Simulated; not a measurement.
# KAs2Li, a composed functional: a self-consistent calculation at fixed positions

Program: an electronic-structure code (development build), plane waves with its own PAW datasets. The cell is a known structure type with other elements put in, at an estimated volume, with no exact symmetry. It was generated, and needn't be a real material.

## Input

Lengths are in Å, energies in eV and positions fractional. Keys for the starting density, mixing and convergence are left out.

```yaml
crystal:
  lattice:
    - [-0.07308988, 3.35021727, 3.32807093]
    - [3.40910271, -0.068317, 3.32329805]
    - [3.53523755, 3.47158022, -0.19445184]
  atoms:
    - { symbol: K, position: [0.448943, 0.480709, 0.525108] }
    - { symbol: As, position: [0.292807, 0.270114, 0.191976] }
    - { symbol: As, position: [0.703591, 0.765435, 0.78519] }
    - { symbol: Li, position: [0.953215, 0.980821, 0.98067] }
kpoints:
  mp_grid: { grid: [5, 5, 4], shift: [0.5, 0.5, 0.0] }
magnetization:
  spin_polarized: false
scf:
  occupations: { method: gaussian, width: 0.0222 }
  lower_state_search: "off"
hamiltonian:
  pseudopotentials: { kind: paw }
  xc: { exchange: rpbe, correlation: none }
basis:
  ecutwfc: 420
```

## Result

- Free energy: -11359.4623 eV per cell, -2839.8656 eV per atom (its zero depends on the PAW datasets)
- Energy extrapolated to zero smearing: -11359.4621 eV per cell
- Valence electrons: 42
- k-points at the start of the run: 51
- Spin: not polarised

Electrons near each atom are the smooth valence density's integral over a sphere (radii in Å: K 1.40, As 1.40, Li 1.40). The spheres may overlap, only waves up to 11 Å⁻¹ are summed, and the values aren't ionic charges.

| Atom | Electrons |
|---|---|
| K 1 | 8.08 |
| As 2 | 13.86 |
| As 3 | 13.86 |
| Li 4 | 2.66 |

Long-wave Fourier components of the smooth valence density, as its integral over the cell times exp(-iG·r), in electrons:

| h k l | d, Å | Re | Im |
|---|---|---|---|
| 0 0 1 | 4.164 | 2.72 | 1.78 |
| 1 0 0 | 3.972 | -10.4 | -1.40 |
| 0 1 0 | 3.968 | -4.41 | -0.45 |
| 1 1 1 | 3.861 | -4.01 | -0.61 |
| 0 1 1 | 3.504 | -13.6 | 1.13 |
| 1 0 1 | 3.441 | -14.4 | -0.08 |
| 1 1 0 | 3.415 | -13.9 | 5.31 |
| 1 0 -1 | 2.518 | 20.1 | 1.32 |
| 0 1 -1 | 2.493 | 22.1 | -1.92 |
| 1 1 2 | 2.471 | 21.9 | 2.24 |
| 1 -1 0 | 2.439 | 21.9 | 3.11 |
| 1 2 1 | 2.379 | 21.5 | 0.17 |
| 2 1 1 | 2.360 | 20.2 | 3.09 |
| 0 1 2 | 2.158 | -10.2 | 0.92 |

This state isn't known to be the ground state.
